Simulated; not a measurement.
# Ba2Ti2O6, PBE +U: a self-consistent calculation at fixed positions

Program: an electronic-structure code (development build), plane waves with its own PAW datasets. The cell matches entry 9014179 of the Crystallography Open Database, at 0.996 times its volume per atom.

## Input

Lengths are in Å, energies in eV and positions fractional. Keys for the starting density, mixing and convergence are left out.

```yaml
crystal:
  lattice:
    - [4.0000051, 0.0, 0.0]
    - [0.02150938, 7.99999023, 0.0]
    - [0.01075469, 0.01072473, 3.99997514]
  atoms:
    - { symbol: Ba, position: [0.0, 0.0, 0.0] }
    - { symbol: Ba, position: [0.0, 0.5, 0.0] }
    - { symbol: Ti, position: [0.4864, 0.2432, 0.4864] }
    - { symbol: Ti, position: [0.4864, 0.7432, 0.4864] }
    - { symbol: O, position: [0.5093, 0.25465, 0.0181] }
    - { symbol: O, position: [0.5093, 0.75465, 0.0181] }
    - { symbol: O, position: [0.0181, 0.25465, 0.5093] }
    - { symbol: O, position: [0.0181, 0.75465, 0.5093] }
    - { symbol: O, position: [0.5093, 0.00905, 0.5093] }
    - { symbol: O, position: [0.5093, 0.50905, 0.5093] }
kpoints:
  mp_grid: { grid: [5, 3, 5], shift: [0.5, 0.0, 0.5] }
magnetization:
  spin_polarized: false
scf:
  occupations: { method: fermi_dirac, width: 0.0678 }
hamiltonian:
  pseudopotentials: { kind: paw }
  xc: pbe
  hubbard:
    projectors: all-electron-ortho-atomic
    sites: [{ species: Ti, l: d, u: 5.99, j: 0.54 }]
basis:
  ecutwfc: 420
```

## Result

- Free energy: -20309.6929 eV per cell, -2030.9693 eV per atom (its zero depends on the PAW datasets)
- Energy extrapolated to zero smearing: -20309.6929 eV per cell
- Valence electrons: 80
- k-points at the start of the run: 24
- Spin: not polarised

Electrons near each atom are the smooth valence density's integral over a sphere (radii in Å: Ba 1.40, Ti 1.40, O 0.95). The spheres may overlap, only waves up to 11 Å⁻¹ are summed, and the values aren't ionic charges.

| Atom | Electrons |
|---|---|
| Ba 1 | 7.46 |
| Ba 2 | 7.46 |
| Ti 3 | 11.81 |
| Ti 4 | 11.81 |
| O 5 | 5.75 |
| O 6 | 5.75 |
| O 7 | 5.75 |
| O 8 | 5.75 |
| O 9 | 5.75 |
| O 10 | 5.75 |

Eigenvalues of the Hubbard occupation matrices (for one spin):

- Ti 3 3d: 0.17 0.17 0.17 0.29 0.29
- Ti 4 3d: 0.17 0.17 0.17 0.29 0.29

Long-wave Fourier components of the smooth valence density, as its integral over the cell times exp(-iG·r), in electrons:

| h k l | d, Å | Re | Im |
|---|---|---|---|
| 0 2 0 | 4.000 | -16.9 | -1.47 |
| 0 0 1 | 4.000 | -16.9 | -1.47 |
| 1 0 0 | 4.000 | -16.9 | -1.47 |
| 0 2 1 | 2.832 | 10.9 | 4.38 |
| 1 2 0 | 2.832 | 10.9 | 4.38 |
| 1 0 1 | 2.832 | 10.9 | 4.38 |
| 0 2 -1 | 2.825 | 10.9 | 0.00 |
| 1 -2 0 | 2.825 | 10.9 | 0.00 |
| 1 0 -1 | 2.825 | 10.9 | 0.00 |
| 1 2 1 | 2.316 | 14.1 | -8.01 |
| 1 -2 1 | 2.307 | 14.2 | -2.68 |
| 1 2 -1 | 2.307 | 14.2 | -2.68 |
| 1 -2 -1 | 2.307 | 14.2 | 2.68 |
| 0 4 0 | 2.000 | 29.3 | -1.24 |

This state isn't known to be the ground state.
